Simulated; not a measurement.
# K2H8B2, PBE: a self-consistent calculation at fixed positions

Program: an electronic-structure code (development build), plane waves with its own PAW datasets. The cell is strained, with displaced atoms. It was generated, and needn't be a real material.

## Input

Lengths are in Å, energies in eV and positions fractional. Keys for the starting density, mixing and convergence are left out.

```yaml
crystal:
  lattice:
    - [4.606169, -0.007883, -0.032525]
    - [-0.007883, 4.687722, -0.019015]
    - [-0.04563, -0.026676, 6.49996]
  atoms:
    - { symbol: K, position: [0.749394, 0.24932, 0.254611] }
    - { symbol: K, position: [0.263955, 0.759049, 0.758499] }
    - { symbol: H, position: [0.232564, 0.528627, 0.139989] }
    - { symbol: H, position: [0.959761, 0.271914, 0.632914] }
    - { symbol: H, position: [0.256171, 0.955293, 0.142301] }
    - { symbol: H, position: [0.527223, 0.241438, 0.652459] }
    - { symbol: H, position: [0.753465, 0.455704, 0.85334] }
    - { symbol: H, position: [0.444462, 0.765448, 0.358434] }
    - { symbol: H, position: [0.75165, 0.050931, 0.848239] }
    - { symbol: H, position: [0.045832, 0.735163, 0.364412] }
    - { symbol: B, position: [0.743835, 0.244448, 0.749098] }
    - { symbol: B, position: [0.261309, 0.73626, 0.254538] }
kpoints:
  mp_grid: { grid: [4, 4, 3], shift: [0.0, 0.5, 0.5] }
magnetization:
  spin_polarized: false
scf:
  occupations: { method: fermi_dirac }
  lower_state_search: "off"
hamiltonian:
  pseudopotentials: { kind: paw }
  xc: pbe
basis:
  ecutwfc: 420
```

## Result

- Free energy: -3518.5425 eV per cell, -293.2119 eV per atom (its zero depends on the PAW datasets)
- Energy extrapolated to zero smearing: -3518.5425 eV per cell
- Valence electrons: 32
- k-points at the start of the run: 24
- Spin: not polarised

Electrons near each atom are the smooth valence density's integral over a sphere (radii in Å: K 1.40, H 0.66, B 1.15). The spheres may overlap, only waves up to 11 Å⁻¹ are summed, and the values aren't ionic charges.

| Atom | Electrons |
|---|---|
| K 1 | 7.83 |
| K 2 | 7.83 |
| H 3 | 0.78 |
| H 4 | 0.75 |
| H 5 | 0.76 |
| H 6 | 0.82 |
| H 7 | 0.80 |
| H 8 | 0.89 |
| H 9 | 0.86 |
| H 10 | 0.78 |
| B 11 | 3.74 |
| B 12 | 3.68 |

Long-wave Fourier components of the smooth valence density, as its integral over the cell times exp(-iG·r), in electrons:

| h k l | d, Å | Re | Im |
|---|---|---|---|
| 0 0 1 | 6.499 | 0.01 | 0.08 |
| 0 1 0 | 4.688 | 0.19 | -0.15 |
| 1 0 0 | 4.606 | -0.76 | -0.14 |
| 0 1 -1 | 3.817 | 4.97 | -0.14 |
| 0 1 1 | 3.787 | -4.90 | 0.88 |
| 1 0 -1 | 3.783 | -4.96 | 0.13 |
| 1 0 1 | 3.733 | 4.76 | -0.93 |
| 1 -1 0 | 3.291 | -16.3 | 0.35 |
| 1 1 0 | 3.280 | 15.5 | -0.58 |
| 0 0 2 | 3.250 | -15.5 | 0.97 |
| 1 1 -1 | 2.947 | -0.45 | 0.00 |
| 1 -1 -1 | 2.941 | -0.10 | -0.08 |
| 1 -1 1 | 2.931 | 0.19 | 0.04 |
| 1 1 1 | 2.910 | 0.74 | -0.01 |

This state isn't known to be the ground state.
